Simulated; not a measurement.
# I6Cu4Cs2, r2SCAN: a self-consistent calculation at fixed positions

Program: an electronic-structure code (development build), plane waves with its own PAW datasets. The cell is a slab in vacuum. It was generated, and needn't be a real material.

## Input

Lengths are in Å, energies in eV and positions fractional. Keys for the starting density, mixing and convergence are left out.

```yaml
crystal:
  lattice:
    - [8.429712, 0.0, 0.0]
    - [-1.890554, 10.835603, 0.0]
    - [0.0, 0.0, 21.13667751]
  atoms:
    - { symbol: I, position: [0.496156, 0.56732, 0.57802474] }
    - { symbol: I, position: [0.362962, 0.923607, 0.55701487] }
    - { symbol: I, position: [0.819173, 0.548154, 0.41050959] }
    - { symbol: I, position: [0.082414, 0.280771, 0.47960049] }
    - { symbol: I, position: [0.045534, 0.552009, 0.59785543] }
    - { symbol: I, position: [0.866028, 0.922345, 0.54267548] }
    - { symbol: Cu, position: [0.869576, 0.838075, 0.40214457] }
    - { symbol: Cu, position: [0.104376, 0.843049, 0.5933687] }
    - { symbol: Cu, position: [0.123432, 0.010934, 0.47117392] }
    - { symbol: Cu, position: [0.795128, 0.678793, 0.51878881] }
    - { symbol: Cs, position: [0.697982, 0.209877, 0.47081856] }
    - { symbol: Cs, position: [0.343072, 0.602901, 0.41985843] }
kpoints:
  mp_grid: { grid: [2, 2, 1], shift: [0.5, 0.5, 0.0] }
magnetization:
  spin_polarized: false
scf:
  occupations: { method: cold, width: 0.1347 }
  lower_state_search: "off"
hamiltonian:
  pseudopotentials: { kind: paw }
  xc: r2scan
efield:
  axis: 3
  dipole_correction: true
basis:
  ecutwfc: 500
```

## Result

- Free energy: -83066.1998 eV per cell, -6922.1833 eV per atom (its zero depends on the PAW datasets)
- Energy extrapolated to zero smearing: -83066.1827 eV per cell
- Valence electrons: 196
- k-points at the start of the run: 2
- Spin: not polarised

Electrons near each atom are the smooth valence density's integral over a sphere (radii in Å: I 1.40, Cu 1.40, Cs 1.40). The spheres may overlap, only waves up to 11 Å⁻¹ are summed, and the values aren't ionic charges.

| Atom | Electrons |
|---|---|
| I 1 | 15.04 |
| I 2 | 15.13 |
| I 3 | 15.07 |
| I 4 | 15.09 |
| I 5 | 15.02 |
| I 6 | 15.12 |
| Cu 7 | 17.93 |
| Cu 8 | 18.39 |
| Cu 9 | 18.02 |
| Cu 10 | 18.11 |
| Cs 11 | 6.69 |
| Cs 12 | 6.66 |

Long-wave Fourier components of the smooth valence density, as its integral over the cell times exp(-iG·r), in electrons:

| h k l | d, Å | Re | Im |
|---|---|---|---|
| 0 0 1 | 21.137 | -176 | 9.68 |
| 0 1 0 | 10.836 | 5.48 | 59.5 |
| 0 0 2 | 10.568 | 124 | -16.9 |
| 0 1 1 | 9.642 | -19.2 | -50.1 |
| 0 1 -1 | 9.642 | 2.69 | -50.0 |
| 1 0 0 | 8.304 | 58.4 | 9.14 |
| 1 0 1 | 7.729 | -33.8 | -11.8 |
| 1 0 -1 | 7.729 | -70.1 | -4.67 |
| 0 1 2 | 7.566 | 35.5 | 24.9 |
| 0 1 -2 | 7.566 | -5.76 | 26.2 |
| 1 -1 0 | 7.217 | 37.5 | -33.6 |
| 0 0 3 | 7.046 | -58.3 | 20.0 |
| 1 -1 1 | 6.830 | -34.1 | 15.4 |
| 1 -1 -1 | 6.830 | -38.0 | 42.1 |

This state isn't known to be the ground state.
